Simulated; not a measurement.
# Bi2Cl2O2, r2SCAN: a self-consistent calculation at fixed positions

Program: an electronic-structure code (development build), plane waves with its own PAW datasets. The cell is a known structure type with other elements put in, at an estimated volume. It was generated, and needn't be a real material.

## Input

Lengths are in Å, energies in eV and positions fractional. Keys for the starting density, mixing and convergence are left out.

```yaml
crystal:
  lattice:
    - [4.086248, 0.0, 0.0]
    - [0.0, 4.086248, 0.0]
    - [0.0, 0.0, 6.782127]
  atoms:
    - { symbol: Bi, position: [0.0, 0.5, 0.2077], spin: 0.1667 }
    - { symbol: Bi, position: [0.5, 0.0, 0.7923], spin: 0.1667 }
    - { symbol: Cl, position: [0.0, 0.5, 0.6524], spin: 0.1667 }
    - { symbol: Cl, position: [0.5, 0.0, 0.3476], spin: 0.1667 }
    - { symbol: O, position: [0.0, 0.0, 0.0], spin: 0.1667 }
    - { symbol: O, position: [0.5, 0.5, 0.0], spin: 0.1667 }
kpoints:
  mp_grid: { grid: [5, 5, 3], shift: [0.0, 0.0, 0.5] }
magnetization:
  spin_polarized: true
scf:
  occupations: { method: fermi_dirac, width: 0.0312 }
hamiltonian:
  pseudopotentials: { kind: paw }
  xc: r2scan
basis:
  ecutwfc: 500
total_charge: 1.0
```

## Result

- Free energy: -28135.8415 eV per cell, -4689.3069 eV per atom (its zero depends on the PAW datasets)
- Energy extrapolated to zero smearing: -28135.8331 eV per cell
- Valence electrons: 55
- k-points at the start of the run: 12
- Spin: collinear
- Total spin moment of the cell: about 1.0 μB

Electrons near each atom are the smooth valence density's integral over a sphere (radii in Å: Bi 1.40, Cl 1.28, O 0.95). The spheres may overlap, only waves up to 11 Å⁻¹ are summed, and the values aren't ionic charges. The spin moments are the program's own, from other spheres that don't overlap.

| Atom | Electrons | Spin moment, μB |
|---|---|---|
| Bi 1 | 12.31 | 0.00 |
| Bi 2 | 12.31 | 0.00 |
| Cl 3 | 6.15 | 0.08 |
| Cl 4 | 6.15 | 0.08 |
| O 5 | 5.47 | 0.45 |
| O 6 | 5.47 | 0.45 |

Long-wave Fourier components of the smooth valence density, as its integral over the cell times exp(-iG·r), in electrons:

| h k l | d, Å | Re | Im |
|---|---|---|---|
| 0 0 1 | 6.782 | 11.0 | 0.00 |
| 0 1 1 | 3.500 | 0.00 | 10.4 |
| 0 1 -1 | 3.500 | 0.00 | -10.4 |
| 1 0 1 | 3.500 | 0.00 | -10.4 |
| 1 0 -1 | 3.500 | 0.00 | 10.4 |
| 0 0 2 | 3.391 | -8.22 | 0.00 |
| 1 1 0 | 2.889 | -12.9 | 0.00 |
| 1 -1 0 | 2.889 | -12.9 | 0.00 |
| 1 1 1 | 2.658 | 7.91 | 0.00 |
| 1 1 -1 | 2.658 | 7.91 | 0.00 |
| 1 -1 1 | 2.658 | 7.91 | 0.00 |
| 1 -1 -1 | 2.658 | 7.91 | 0.00 |
| 0 1 2 | 2.610 | 0.00 | 11.9 |
| 0 1 -2 | 2.610 | 0.00 | -11.9 |

This state isn't known to be the ground state.
